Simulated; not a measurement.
# CdMn, HSE06: a self-consistent calculation at fixed positions

Program: an electronic-structure code (development build), plane waves with its own PAW datasets. The cell is a known structure type with other elements put in, at an estimated volume. It was generated, and needn't be a real material.

## Input

Lengths are in Å, energies in eV and positions fractional. Keys for the starting density, mixing and convergence are left out.

```yaml
crystal:
  lattice:
    - [0.0, 2.72605337, 2.72605337]
    - [2.72605337, 0.0, 2.72605337]
    - [2.72605337, 2.72605337, 0.0]
  atoms:
    - { symbol: Cd, position: [0.5, 0.5, 0.5] }
    - { symbol: Mn, position: [0.0, 0.0, 0.0], spin: 4.5 }
kpoints:
  mp_grid: { grid: [3, 3, 3], shift: [0, 0, 0] }
magnetization:
  spin_polarized: true
scf:
  occupations: { method: fermi_dirac }
hamiltonian:
  pseudopotentials: { kind: paw }
  xc: hse06
basis:
  ecutwfc: 420
```

## Result

The hybrid ran on the mesh above. Its free energy and density were then corrected to a 6×6×6 mesh, by adding the change that a PBE run showed between the two meshes.

- Free energy: -12155.2480 eV per cell, -6077.6240 eV per atom (its zero depends on the PAW datasets)
- Valence electrons: 35
- k-points at the start of the run: 4
- Spin: collinear
- Total spin moment of the cell: about 4.6 μB

Electrons near each atom are the smooth valence density's integral over a sphere (radii in Å: Cd 1.40, Mn 1.40). The spheres may overlap, only waves up to 11 Å⁻¹ are summed, and the values aren't ionic charges. The spin moments are the program's own, from other spheres that don't overlap.

| Atom | Electrons | Spin moment, μB |
|---|---|---|
| Cd 1 | 18.93 | -0.09 |
| Mn 2 | 13.95 | 4.29 |

Long-wave Fourier components of the smooth valence density, as its integral over the cell times exp(-iG·r), in electrons:

| h k l | d, Å | Re | Im |
|---|---|---|---|
| 0 0 1 | 3.148 | -3.32 | 0.00 |
| 0 1 0 | 3.148 | -3.32 | 0.00 |
| 1 0 0 | 3.148 | -3.32 | 0.00 |
| 1 1 1 | 3.148 | -3.32 | 0.00 |
| 0 1 1 | 2.726 | 22.1 | 0.00 |
| 1 0 1 | 2.726 | 22.1 | 0.00 |
| 1 1 0 | 2.726 | 22.1 | 0.00 |
| 0 1 -1 | 1.928 | 16.1 | 0.00 |
| 1 0 -1 | 1.928 | 16.1 | 0.00 |
| 1 1 2 | 1.928 | 16.1 | 0.00 |
| 1 2 1 | 1.928 | 16.1 | 0.00 |
| 1 -1 0 | 1.928 | 16.1 | 0.00 |
| 2 1 1 | 1.928 | 16.1 | 0.00 |
| 0 1 2 | 1.644 | -0.88 | 0.00 |

This state isn't known to be the ground state.
